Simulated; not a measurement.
# Fe10Si6, r2SCAN: a self-consistent calculation at fixed positions

Program: an electronic-structure code (development build), plane waves with its own PAW datasets. The cell matches entry 9014156 of the Crystallography Open Database, at 0.985 times its volume per atom.

## Input

Lengths are in Å, energies in eV and positions fractional. Keys for the starting density, mixing and convergence are left out.

```yaml
crystal:
  lattice:
    - [6.508905, 0.0, 0.0]
    - [-3.254452, 5.636881, 0.0]
    - [0.0, 0.0, 4.535496]
  atoms:
    - { symbol: Fe, position: [0.33333, 0.66667, 0.0] }
    - { symbol: Fe, position: [0.66666, 0.33333, 0.5] }
    - { symbol: Fe, position: [0.66667, 0.33333, 0.0] }
    - { symbol: Fe, position: [0.33334, 0.66667, 0.5] }
    - { symbol: Fe, position: [0.2277, 0.0, 0.25] }
    - { symbol: Fe, position: [0.2277, 0.2277, 0.75] }
    - { symbol: Fe, position: [0.0, 0.2277, 0.25] }
    - { symbol: Fe, position: [0.7723, 0.0, 0.75] }
    - { symbol: Fe, position: [0.7723, 0.7723, 0.25] }
    - { symbol: Fe, position: [0.0, 0.7723, 0.75] }
    - { symbol: Si, position: [0.602, 0.0, 0.25] }
    - { symbol: Si, position: [0.602, 0.602, 0.75] }
    - { symbol: Si, position: [0.0, 0.602, 0.25] }
    - { symbol: Si, position: [0.398, 0.0, 0.75] }
    - { symbol: Si, position: [0.398, 0.398, 0.25] }
    - { symbol: Si, position: [0.0, 0.398, 0.75] }
kpoints:
  mp_grid: { grid: [3, 3, 4], shift: [0.0, 0.0, 0.5] }
magnetization:
  spin_polarized: false
scf:
  occupations: { method: fermi_dirac }
  lower_state_search: "off"
hamiltonian:
  pseudopotentials: { kind: paw }
  xc: r2scan
basis:
  ecutwfc: 500
```

## Result

- Free energy: -48692.7706 eV per cell, -3043.2982 eV per atom (its zero depends on the PAW datasets)
- Energy extrapolated to zero smearing: -48692.4340 eV per cell
- Valence electrons: 184
- k-points at the start of the run: 6
- Spin: not polarised

Electrons near each atom are the smooth valence density's integral over a sphere (radii in Å: Fe 1.40, Si 1.40). The spheres may overlap, only waves up to 11 Å⁻¹ are summed, and the values aren't ionic charges.

| Atom | Electrons |
|---|---|
| Fe 1 | 16.94 |
| Fe 2 | 16.94 |
| Fe 3 | 16.94 |
| Fe 4 | 16.94 |
| Fe 5 | 16.27 |
| Fe 6 | 16.27 |
| Fe 7 | 16.27 |
| Fe 8 | 16.27 |
| Fe 9 | 16.27 |
| Fe 10 | 16.27 |
| Si 11 | 4.42 |
| Si 12 | 4.42 |
| Si 13 | 4.42 |
| Si 14 | 4.42 |
| Si 15 | 4.42 |
| Si 16 | 4.42 |

Long-wave Fourier components of the smooth valence density, as its integral over the cell times exp(-iG·r), in electrons:

| h k l | d, Å | Re | Im |
|---|---|---|---|
| 1 0 0 | 5.637 | 4.70 | 0.00 |
| 1 -1 0 | 5.637 | 4.70 | 0.00 |
| 0 1 0 | 5.637 | 4.70 | 0.00 |
| 1 1 0 | 3.255 | 28.3 | 0.00 |
| 2 -1 0 | 3.255 | 28.3 | 0.00 |
| 1 -2 0 | 3.255 | 28.3 | 0.00 |
| 2 0 0 | 2.818 | -39.8 | 0.00 |
| 2 -2 0 | 2.818 | -39.8 | 0.00 |
| 0 2 0 | 2.818 | -39.8 | 0.00 |
| 1 1 1 | 2.644 | -33.0 | 0.00 |
| 1 1 -1 | 2.644 | 33.0 | 0.00 |
| 1 -2 1 | 2.644 | -33.0 | 0.00 |
| 1 -2 -1 | 2.644 | 33.0 | 0.00 |
| 2 -1 1 | 2.644 | 33.0 | 0.00 |

This state isn't known to be the ground state.
